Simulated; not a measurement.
# Cu6Nb2S8, PBE: a self-consistent calculation at fixed positions

Program: an electronic-structure code (development build), plane waves with its own PAW datasets. The cell is strained, with displaced atoms. It was generated, and needn't be a real material.

## Input

Lengths are in Å, energies in eV and positions fractional. Keys for the starting density, mixing and convergence are left out.

```yaml
crystal:
  lattice:
    - [5.395284, 0.031791, -5.433031]
    - [0.031836, 5.386501, 4.5e-05]
    - [5.259639, 0.03188, 5.297386]
  atoms:
    - { symbol: Cu, position: [0.251354, 0.010931, 0.249023], spin: 1.0 }
    - { symbol: Cu, position: [0.731935, 0.028091, 0.757445], spin: 1.0 }
    - { symbol: Cu, position: [0.004999, 0.462816, 0.99217], spin: 1.0 }
    - { symbol: Cu, position: [0.493373, 0.474154, 0.510132], spin: 1.0 }
    - { symbol: Cu, position: [0.254598, 0.001418, 0.769914], spin: 1.0 }
    - { symbol: Cu, position: [0.752069, 0.001457, 0.25473], spin: 1.0 }
    - { symbol: Nb, position: [0.978389, 0.991753, 0.98773], spin: 1.0 }
    - { symbol: Nb, position: [0.505512, 0.031432, 0.500034], spin: 1.0 }
    - { symbol: S, position: [0.005207, 0.289543, 0.278513] }
    - { symbol: S, position: [0.485422, 0.252584, 0.755268] }
    - { symbol: S, position: [0.233511, 0.751935, 0.996389] }
    - { symbol: S, position: [0.728282, 0.766647, 0.506073] }
    - { symbol: S, position: [0.254757, 0.761337, 0.497205] }
    - { symbol: S, position: [0.749409, 0.755392, 0.971817] }
    - { symbol: S, position: [0.029273, 0.254054, 0.773866] }
    - { symbol: S, position: [0.486584, 0.233862, 0.268336] }
kpoints:
  mp_grid: { grid: [3, 4, 3], shift: [0.5, 0.5, 0.0] }
magnetization:
  spin_polarized: true
scf:
  occupations: { method: fermi_dirac, width: 0.0721 }
hamiltonian:
  pseudopotentials: { kind: paw }
  xc: pbe
basis:
  ecutwfc: 420
```

## Result

- Free energy: -56077.7763 eV per cell, -3504.8610 eV per atom (its zero depends on the PAW datasets)
- Energy extrapolated to zero smearing: -56077.7763 eV per cell
- Valence electrons: 188
- k-points at the start of the run: 18
- Spin: collinear, with every site's spin moment under 0.01 μB

Electrons near each atom are the smooth valence density's integral over a sphere (radii in Å: Cu 1.40, Nb 1.40, S 1.32). The spheres may overlap, only waves up to 11 Å⁻¹ are summed, and the values aren't ionic charges.

| Atom | Electrons |
|---|---|
| Cu 1 | 18.91 |
| Cu 2 | 19.02 |
| Cu 3 | 19.13 |
| Cu 4 | 19.05 |
| Cu 5 | 19.11 |
| Cu 6 | 18.72 |
| Nb 7 | 12.02 |
| Nb 8 | 12.36 |
| S 9 | 5.25 |
| S 10 | 5.67 |
| S 11 | 5.55 |
| S 12 | 5.58 |
| S 13 | 5.41 |
| S 14 | 5.63 |
| S 15 | 5.90 |
| S 16 | 5.92 |

Long-wave Fourier components of the smooth valence density, as the integral over the cell of the density times exp(-iG·r), in electrons:

| h k l | d, Å | Re | Im |
|---|---|---|---|
| 1 0 0 | 7.656 | -2.96 | -1.58 |
| 0 0 1 | 7.465 | 1.93 | 3.94 |
| 0 1 0 | 5.386 | 55.5 | -12.7 |
| 1 0 -1 | 5.364 | 56.5 | 1.30 |
| 1 0 1 | 5.326 | 55.8 | -2.95 |
| 1 1 0 | 4.423 | -3.49 | 4.06 |
| 1 -1 0 | 4.388 | -3.45 | 1.35 |
| 0 1 1 | 4.386 | 3.68 | 0.34 |
| 0 1 -1 | 4.350 | 0.97 | 2.36 |
| 2 0 0 | 3.828 | -14.9 | -1.77 |
| 1 1 1 | 3.810 | -14.6 | -5.91 |
| 1 -1 -1 | 3.801 | -14.5 | 8.03 |
| 1 1 -1 | 3.800 | -14.2 | -9.99 |
| 1 -1 1 | 3.765 | -13.9 | 3.11 |

This state isn't known to be the ground state.
